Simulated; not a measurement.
# RbLa6, a composed functional: a self-consistent calculation at fixed positions

Program: an electronic-structure code (development build), plane waves with its own PAW datasets. The cell is a crystal's, with a point defect. It was generated, and needn't be a real material.

## Input

Lengths are in Å, energies in eV and positions fractional. Keys for the starting density, mixing and convergence are left out.

```yaml
crystal:
  lattice:
    - [6.447162, 0.00179, 0.006083]
    - [0.00179, 6.470755, 0.001922]
    - [0.006083, 0.001922, 6.441964]
  atoms:
    - { symbol: Rb, position: [0.495102, 0.489142, 0.502393] }
    - { symbol: La, position: [0.242719, 0.018217, 0.49343] }
    - { symbol: La, position: [0.483341, 0.74965, 0.994907] }
    - { symbol: La, position: [0.741685, 0.997559, 0.483724] }
    - { symbol: La, position: [0.500259, 0.260257, 0.027401] }
    - { symbol: La, position: [0.009616, 0.490824, 0.756193] }
    - { symbol: La, position: [0.992995, 0.506733, 0.252843] }
kpoints:
  mp_grid: { grid: [2, 2, 2], shift: [0, 0, 0] }
magnetization:
  spin_polarized: false
scf:
  occupations: { method: fermi_dirac }
hamiltonian:
  pseudopotentials: { kind: paw }
  xc:
    exchange: pbe
    correlation: pbe
    exx: { coeff: 0.126, omega: 0.24 }
basis:
  ecutwfc: 420
```

## Result

The hybrid ran on the mesh above. Its free energy and density were then corrected to a 3×3×3 mesh, by adding the change that a PBE run showed between the two meshes.

- Free energy: -40777.9842 eV per cell, -5825.4263 eV per atom (its zero depends on the PAW datasets)
- Valence electrons: 75
- k-points at the start of the run: 8
- Spin: not polarised

Electrons near each atom are the smooth valence density's integral over a sphere (radii in Å: Rb 1.40, La 1.40). The spheres may overlap, only waves up to 11 Å⁻¹ are summed, and the values aren't ionic charges.

| Atom | Electrons |
|---|---|
| Rb 1 | 7.60 |
| La 2 | 8.30 |
| La 3 | 8.28 |
| La 4 | 8.29 |
| La 5 | 8.31 |
| La 6 | 8.29 |
| La 7 | 8.30 |

Long-wave Fourier components of the smooth valence density, as its integral over the cell times exp(-iG·r), in electrons:

| h k l | d, Å | Re | Im |
|---|---|---|---|
| 0 1 0 | 6.471 | -7.91 | -1.48 |
| 1 0 0 | 6.447 | -7.33 | -1.26 |
| 0 0 1 | 6.442 | -7.19 | -2.35 |
| 1 1 0 | 4.568 | -7.25 | 0.65 |
| 0 1 1 | 4.567 | -8.77 | 0.20 |
| 1 -1 0 | 4.566 | -6.83 | 0.03 |
| 0 1 -1 | 4.564 | -7.30 | 2.14 |
| 1 0 1 | 4.561 | -6.01 | 0.38 |
| 1 0 -1 | 4.553 | -8.28 | -1.35 |
| 1 1 1 | 3.730 | -2.11 | -0.41 |
| 1 -1 1 | 3.727 | -7.87 | 0.28 |
| 1 -1 -1 | 3.724 | -4.15 | 0.22 |
| 1 1 -1 | 3.723 | -4.86 | -0.63 |
| 0 2 0 | 3.235 | 13.7 | 0.38 |

This state isn't known to be the ground state.
